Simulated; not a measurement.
# FeBr2, HSE06: a self-consistent calculation at fixed positions

Program: an electronic-structure code (development build), plane waves with its own PAW datasets. The cell is strained, with displaced atoms. It was generated, and needn't be a real material.

## Input

Lengths are in Å, energies in eV and positions fractional. Keys for the starting density, mixing and convergence are left out.

```yaml
crystal:
  lattice:
    - [3.83937, -0.067926, 0.107157]
    - [-1.978511, 3.303349, -0.060734]
    - [0.176786, -0.013632, 6.313179]
  atoms:
    - { symbol: Fe, position: [0.139725, 0.092316, 0.009607], spin: 4.0 }
    - { symbol: Br, position: [0.247911, 0.605995, 0.237269] }
    - { symbol: Br, position: [0.570784, 0.286772, 0.788705] }
kpoints:
  mp_grid: { grid: [6, 6, 3], shift: [0, 0, 0] }
magnetization:
  spin_polarized: true
scf:
  occupations: { method: fermi_dirac }
hamiltonian:
  pseudopotentials: { kind: paw }
  xc: hse06
basis:
  ecutwfc: 420
```

## Result

- Free energy: -10049.7416 eV per cell, -3349.9139 eV per atom (its zero depends on the PAW datasets)
- Energy extrapolated to zero smearing: -10049.7416 eV per cell
- Valence electrons: 30
- k-points at the start of the run: 56
- Spin: collinear
- Total spin moment of the cell: about 4.0 μB

Electrons near each atom are the smooth valence density's integral over a sphere (radii in Å: Fe 1.40, Br 1.40). The spheres may overlap, only waves up to 11 Å⁻¹ are summed, and the values aren't ionic charges. The spin moments are the program's own, from other spheres that don't overlap.

| Atom | Electrons | Spin moment, μB |
|---|---|---|
| Fe 1 | 15.86 | 3.08 |
| Br 2 | 6.23 | 0.09 |
| Br 3 | 6.63 | 0.10 |

Long-wave Fourier components of the smooth valence density, as the integral over the cell of the density times exp(-iG·r), in electrons:

| h k l | d, Å | Re | Im |
|---|---|---|---|
| 0 0 1 | 6.306 | 16.3 | -1.05 |
| 1 -1 0 | 3.359 | 8.57 | -4.24 |
| 0 1 0 | 3.268 | 6.49 | -7.73 |
| 1 0 0 | 3.256 | 4.52 | -11.1 |
| 0 0 2 | 3.153 | 5.72 | -0.41 |
| 1 -1 1 | 3.028 | 15.4 | -3.29 |
| 1 0 1 | 2.949 | 2.04 | -11.6 |
| 0 1 -1 | 2.905 | 5.10 | -7.69 |
| 1 -1 -1 | 2.905 | 5.89 | -4.33 |
| 0 1 1 | 2.898 | 12.7 | -5.64 |
| 1 0 -1 | 2.841 | 10.5 | -5.81 |
| 1 -1 2 | 2.359 | 11.1 | -3.76 |
| 1 0 2 | 2.319 | 5.70 | -7.88 |
| 0 1 -2 | 2.272 | 8.97 | -3.99 |

This state isn't known to be the ground state.
